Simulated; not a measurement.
# Cl2N2Ti2, a composed functional: a self-consistent calculation at fixed positions

Program: an electronic-structure code (development build), plane waves with its own PAW datasets. The cell is strained, with displaced atoms. It was generated, and needn't be a real material.

## Input

Lengths are in Å, energies in eV and positions fractional. Keys for the starting density, mixing and convergence are left out.

```yaml
crystal:
  lattice:
    - [3.85966, -0.042911, -0.005074]
    - [-0.035511, 3.177633, -0.056593]
    - [-0.010057, -0.135542, 7.284275]
  atoms:
    - { symbol: Cl, position: [0.007771, 0.002543, 0.345482] }
    - { symbol: Cl, position: [0.525055, 0.51328, 0.676464] }
    - { symbol: "N", position: [0.010538, 0.037434, 0.936562] }
    - { symbol: "N", position: [0.505459, 0.499497, 0.03352] }
    - { symbol: Ti, position: [0.011806, 0.524872, 0.085211] }
    - { symbol: Ti, position: [0.508286, 0.006907, 0.907188] }
kpoints:
  mp_grid: { grid: [5, 6, 3], shift: [0.0, 0.5, 0.5] }
magnetization:
  spin_polarized: false
scf:
  occupations: { method: gaussian, width: 0.0302 }
  lower_state_search: "off"
hamiltonian:
  pseudopotentials: { kind: paw }
  xc: { exchange: { slater: 0.67, b88: 0.33 }, correlation: lda }
basis:
  ecutwfc: 420
```

## Result

- Free energy: -7845.7857 eV per cell, -1307.6309 eV per atom (its zero depends on the PAW datasets)
- Energy extrapolated to zero smearing: -7845.7857 eV per cell
- Valence electrons: 48
- k-points at the start of the run: 45
- Spin: not polarised

Electrons near each atom are the smooth valence density's integral over a sphere (radii in Å: Cl 1.28, N 1.02, Ti 1.40). The spheres may overlap, only waves up to 11 Å⁻¹ are summed, and the values aren't ionic charges.

| Atom | Electrons |
|---|---|
| Cl 1 | 6.22 |
| Cl 2 | 6.33 |
| N 3 | 5.15 |
| N 4 | 5.24 |
| Ti 5 | 12.03 |
| Ti 6 | 12.59 |

Long-wave Fourier components of the smooth valence density, as its integral over the cell times exp(-iG·r), in electrons:

| h k l | d, Å | Re | Im |
|---|---|---|---|
| 0 0 1 | 7.281 | 20.8 | 1.73 |
| 1 0 0 | 3.859 | -0.02 | 0.18 |
| 0 0 2 | 3.640 | 9.32 | 2.19 |
| 1 0 -1 | 3.414 | 0.59 | 12.7 |
| 1 0 1 | 3.405 | -1.70 | -13.5 |
| 0 1 0 | 3.175 | 0.01 | 0.27 |
| 0 1 -1 | 2.950 | -1.52 | -3.72 |
| 0 1 1 | 2.873 | -0.03 | 3.44 |
| 1 0 -2 | 2.652 | 0.62 | 3.04 |
| 1 0 2 | 2.644 | 0.47 | -3.81 |
| 1 -1 0 | 2.479 | -1.40 | -0.34 |
| 0 1 -2 | 2.437 | -2.31 | -18.4 |
| 0 0 3 | 2.427 | 6.94 | -0.12 |
| 1 1 0 | 2.425 | -1.51 | 0.28 |

This state isn't known to be the ground state.
